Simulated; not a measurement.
# Nb2, a composed functional: a self-consistent calculation at fixed positions

Program: an electronic-structure code (development build), plane waves with its own PAW datasets. The system is an isolated atom, molecule or cluster in a periodic box.

## Input

Lengths are in Å, energies in eV and positions fractional. Keys for the starting density, mixing and convergence are left out.

```yaml
crystal:
  lattice:
    - [14.766573, 0.0, 0.0]
    - [0.0, 14.766573, 0.0]
    - [0.0, 0.0, 14.766573]
  atoms:
    - { symbol: Nb, position: [0.5, 0.5, 0.337877387], spin: 5.0 }
    - { symbol: Nb, position: [0.5, 0.5, 0.662122613], spin: 5.0 }
kpoints:
  mp_grid: { grid: [1, 1, 1], shift: [0.0, 0.0, 0.0] }
magnetization:
  spin_polarized: true
scf:
  occupations: { method: gaussian, width: 0.1847 }
hamiltonian:
  pseudopotentials: { kind: paw }
  xc: { exchange: r2scan, correlation: pbe }
basis:
  ecutwfc: 500
```

## Result

- Free energy: -9113.1199 eV per cell, -4556.5599 eV per atom (its zero depends on the PAW datasets)
- Energy extrapolated to zero smearing: -9113.1168 eV per cell
- Valence electrons: 26
- k-points at the start of the run: 1 (the crystal's symmetry wasn't imposed)
- Spin: collinear
- Total spin moment of the cell: about 10.0 μB

Electrons near each atom are the smooth valence density's integral over a sphere (radii in Å: Nb 1.40). The spheres may overlap, only waves up to 11 Å⁻¹ are summed, and the values aren't ionic charges. The spin moments are the program's own, from other spheres that don't overlap.

| Atom | Electrons | Spin moment, μB |
|---|---|---|
| Nb 1 | 11.11 | 4.46 |
| Nb 2 | 11.11 | 4.46 |

Long-wave Fourier components of the smooth valence density, as its integral over the cell times exp(-iG·r), in electrons:

| h k l | d, Å | Re | Im |
|---|---|---|---|
| 0 0 1 | 14.767 | -13.2 | 0.00 |
| 0 1 0 | 14.767 | -25.2 | 0.00 |
| 1 0 0 | 14.767 | -25.2 | 0.00 |
| 0 1 1 | 10.441 | 12.8 | 0.00 |
| 0 1 -1 | 10.441 | 12.8 | 0.00 |
| 1 0 1 | 10.441 | 12.8 | 0.00 |
| 1 0 -1 | 10.441 | 12.8 | 0.00 |
| 1 1 0 | 10.441 | 24.4 | 0.00 |
| 1 -1 0 | 10.441 | 24.4 | 0.00 |
| 1 1 1 | 8.525 | -12.4 | -0.07 |
| 1 1 -1 | 8.525 | -12.4 | 0.07 |
| 1 -1 1 | 8.525 | -12.4 | 0.07 |
| 1 -1 -1 | 8.525 | -12.4 | -0.07 |
| 0 0 2 | 7.383 | -10.3 | 0.00 |

This state isn't known to be the ground state.
